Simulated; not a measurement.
# MoZnSr2F6, a composed functional: a self-consistent calculation at fixed positions

Program: an electronic-structure code (development build), plane waves with its own PAW datasets. The cell is a known structure type with other elements put in, at an estimated volume. It was generated, and needn't be a real material.

## Input

Lengths are in Å, energies in eV and positions fractional. Keys for the starting density, mixing and convergence are left out.

```yaml
crystal:
  lattice:
    - [0.0, 4.11933234, 4.11933234]
    - [4.11933234, 0.0, 4.11933234]
    - [4.11933234, 4.11933234, 0.0]
  atoms:
    - { symbol: Mo, position: [0.0, 0.0, 0.0] }
    - { symbol: Zn, position: [0.5, 0.5, 0.5] }
    - { symbol: Sr, position: [0.25, 0.25, 0.25] }
    - { symbol: Sr, position: [0.75, 0.75, 0.75] }
    - { symbol: F, position: [0.75, 0.25, 0.25] }
    - { symbol: F, position: [0.25, 0.75, 0.25] }
    - { symbol: F, position: [0.25, 0.75, 0.75] }
    - { symbol: F, position: [0.75, 0.25, 0.75] }
    - { symbol: F, position: [0.25, 0.25, 0.75] }
    - { symbol: F, position: [0.75, 0.75, 0.25] }
kpoints:
  mp_grid: { grid: [4, 4, 4], shift: [0.0, 0.0, 0.0] }
magnetization:
  spin_polarized: false
scf:
  occupations: { method: fermi_dirac }
  lower_state_search: "off"
hamiltonian:
  pseudopotentials: { kind: paw }
  xc: { exchange: { rpw86: 0.12, rpbe: 0.88 }, correlation: lyp }
basis:
  ecutwfc: 420
```

## Result

- Free energy: -20275.2124 eV per cell, -2027.5212 eV per atom (its zero depends on the PAW datasets)
- Energy extrapolated to zero smearing: -20275.0249 eV per cell
- Valence electrons: 88
- k-points at the start of the run: 8
- Spin: not polarised

Electrons near each atom are the smooth valence density's integral over a sphere (radii in Å: Mo 1.40, Zn 1.40, Sr 1.40, F 0.96). The spheres may overlap, only waves up to 11 Å⁻¹ are summed, and the values aren't ionic charges.

| Atom | Electrons |
|---|---|
| Mo 1 | 13.22 |
| Zn 2 | 11.65 |
| Sr 3 | 7.98 |
| Sr 4 | 7.98 |
| F 5 | 6.77 |
| F 6 | 6.77 |
| F 7 | 6.77 |
| F 8 | 6.77 |
| F 9 | 6.77 |
| F 10 | 6.77 |

Long-wave Fourier components of the smooth valence density, as its integral over the cell times exp(-iG·r), in electrons:

| h k l | d, Å | Re | Im |
|---|---|---|---|
| 0 0 1 | 4.757 | 0.73 | 0.00 |
| 0 1 0 | 4.757 | 0.73 | 0.00 |
| 1 0 0 | 4.757 | 0.73 | 0.00 |
| 1 1 1 | 4.757 | 0.73 | 0.00 |
| 0 1 1 | 4.119 | 19.7 | 0.00 |
| 1 0 1 | 4.119 | 19.7 | 0.00 |
| 1 1 0 | 4.119 | 19.7 | 0.00 |
| 1 2 1 | 2.913 | 14.1 | 0.00 |
| 2 1 1 | 2.913 | 14.1 | 0.00 |
| 0 1 -1 | 2.913 | 14.1 | 0.00 |
| 1 0 -1 | 2.913 | 14.1 | 0.00 |
| 1 1 2 | 2.913 | 14.1 | 0.00 |
| 1 -1 0 | 2.913 | 14.1 | 0.00 |
| 0 1 2 | 2.484 | -1.25 | 0.00 |

This state isn't known to be the ground state.
